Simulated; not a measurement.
# NaCrS2, r2SCAN0: a self-consistent calculation at fixed positions

Program: an electronic-structure code (development build), plane waves with its own PAW datasets. The cell is a known structure type with other elements put in, then strained and with its atoms displaced. It was generated, and needn't be a real material.

## Input

Lengths are in Å, energies in eV and positions fractional. Keys for the starting density, mixing and convergence are left out.

```yaml
crystal:
  lattice:
    - [1.797657, 3.067804, 0.015913]
    - [-1.755263, 3.043328, -0.072534]
    - [0.145726, -2.096128, 6.329045]
  atoms:
    - { symbol: Na, position: [0.437249, 0.558824, 0.511672] }
    - { symbol: Cr, position: [0.04606, 0.970627, 0.018379] }
    - { symbol: S, position: [0.267427, 0.274987, 0.795965] }
    - { symbol: S, position: [0.711061, 0.759345, 0.200032] }
kpoints:
  mp_grid: { grid: [4, 4, 2], shift: [0, 0, 0] }
magnetization:
  spin_polarized: false
scf:
  occupations: { method: gaussian, width: 0.1795 }
hamiltonian:
  pseudopotentials: { kind: paw }
  xc: r2scan0
basis:
  ecutwfc: 500
```

## Result

The hybrid ran on the mesh above. Its free energy and density were then corrected to a 6×6×3 mesh, by adding the change that an r2SCAN run showed between the two meshes.

- Free energy: -6682.2108 eV per cell, -1670.5527 eV per atom (its zero depends on the PAW datasets)
- Valence electrons: 35
- k-points at the start of the run: 20
- Spin: not polarised

Electrons near each atom are the smooth valence density's integral over a sphere (radii in Å: Na 1.40, Cr 1.40, S 1.32). The spheres may overlap, only waves up to 11 Å⁻¹ are summed, and the values aren't ionic charges.

| Atom | Electrons |
|---|---|
| Na 1 | 8.38 |
| Cr 2 | 13.46 |
| S 3 | 5.46 |
| S 4 | 5.56 |

Long-wave Fourier components of the smooth valence density, as the integral over the cell of the density times exp(-iG·r), in electrons:

| h k l | d, Å | Re | Im |
|---|---|---|---|
| 0 0 1 | 6.303 | 7.28 | -0.77 |
| 0 0 2 | 3.152 | 11.3 | -3.33 |
| 1 0 0 | 3.065 | 1.87 | -5.36 |
| 1 1 -1 | 3.025 | 2.28 | -0.52 |
| 0 1 0 | 2.986 | 2.65 | 4.13 |
| 0 1 -1 | 2.948 | 10.1 | 1.44 |
| 1 0 -1 | 2.907 | 9.87 | 1.09 |
| 1 1 0 | 2.891 | 10.7 | -0.60 |
| 1 0 1 | 2.627 | 17.3 | -1.08 |
| 1 1 -2 | 2.588 | 18.0 | 1.90 |
| 0 1 1 | 2.503 | 17.0 | -2.35 |
| 0 1 -2 | 2.438 | -0.41 | 4.83 |
| 1 1 1 | 2.354 | 0.07 | -1.36 |
| 1 0 -2 | 2.353 | 1.47 | -3.61 |

This state isn't known to be the ground state. Spin polarisation was switched off, and a magnetic state may lie much lower.
